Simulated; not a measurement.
# Ag2Yb2S4Se, PBE: a self-consistent calculation at fixed positions

Program: an electronic-structure code (development build), plane waves with its own PAW datasets. The cell is a crystal's, with a point defect. It was generated, and needn't be a real material.

## Input

Lengths are in Å, energies in eV and positions fractional. Keys for the starting density, mixing and convergence are left out.

```yaml
crystal:
  lattice:
    - [-0.0053, 5.496935, 0.047412]
    - [5.584017, -0.0053, 0.026426]
    - [2.760241, 2.693577, -6.099229]
  atoms:
    - { symbol: Ag, position: [0.00917, 0.022723, 0.970057] }
    - { symbol: Ag, position: [0.782464, 0.272532, 0.451677] }
    - { symbol: Yb, position: [0.527965, 0.526081, 0.964165] }
    - { symbol: Yb, position: [0.255079, 0.77742, 0.453034] }
    - { symbol: S, position: [0.208551, 0.218144, 0.579683] }
    - { symbol: S, position: [0.962738, 0.456455, 0.089861] }
    - { symbol: S, position: [0.736562, 0.732076, 0.509362] }
    - { symbol: S, position: [0.502352, 0.996389, 0.003338] }
    - { symbol: Se, position: [0.010837, 0.640751, 0.258816] }
kpoints:
  mp_grid: { grid: [4, 4, 3], shift: [0.0, 0.5, 0.5] }
magnetization:
  spin_polarized: false
scf:
  occupations: { method: fermi_dirac }
  lower_state_search: "off"
hamiltonian:
  pseudopotentials: { kind: paw }
  xc: pbe
basis:
  ecutwfc: 420
```

## Result

- Free energy: -51848.9353 eV per cell, -5760.9928 eV per atom (its zero depends on the PAW datasets)
- Energy extrapolated to zero smearing: -51848.8385 eV per cell
- Valence electrons: 126
- k-points at the start of the run: 24
- Spin: not polarised

Electrons near each atom are the smooth valence density's integral over a sphere (radii in Å: Ag 1.40, Yb 1.40, S 1.32, Se 1.40). The spheres may overlap, only waves up to 11 Å⁻¹ are summed, and the values aren't ionic charges.

| Atom | Electrons |
|---|---|
| Ag 1 | 18.23 |
| Ag 2 | 18.52 |
| Yb 3 | 22.03 |
| Yb 4 | 22.14 |
| S 5 | 5.33 |
| S 6 | 5.94 |
| S 7 | 5.61 |
| S 8 | 5.35 |
| Se 9 | 16.56 |

Long-wave Fourier components of the smooth valence density, as its integral over the cell times exp(-iG·r), in electrons:

| h k l | d, Å | Re | Im |
|---|---|---|---|
| 0 0 1 | 6.135 | -0.04 | -17.7 |
| 0 1 0 | 5.101 | -10.8 | 14.6 |
| 0 1 1 | 5.064 | 8.78 | 4.40 |
| 1 0 0 | 5.048 | 12.9 | -1.72 |
| 1 0 1 | 4.984 | -8.84 | -10.1 |
| 1 -1 0 | 3.921 | -8.26 | -9.33 |
| 1 1 1 | 3.913 | 10.6 | 3.83 |
| 1 1 0 | 3.328 | 41.1 | -10.7 |
| 0 1 -1 | 3.315 | -14.2 | -11.7 |
| 1 -1 -1 | 3.312 | 57.3 | -23.7 |
| 1 0 -1 | 3.309 | -6.38 | 21.2 |
| 1 -1 1 | 3.296 | 39.4 | 29.7 |
| 0 1 2 | 3.285 | 0.56 | -4.38 |
| 1 1 2 | 3.271 | 53.4 | 7.48 |

This state isn't known to be the ground state.
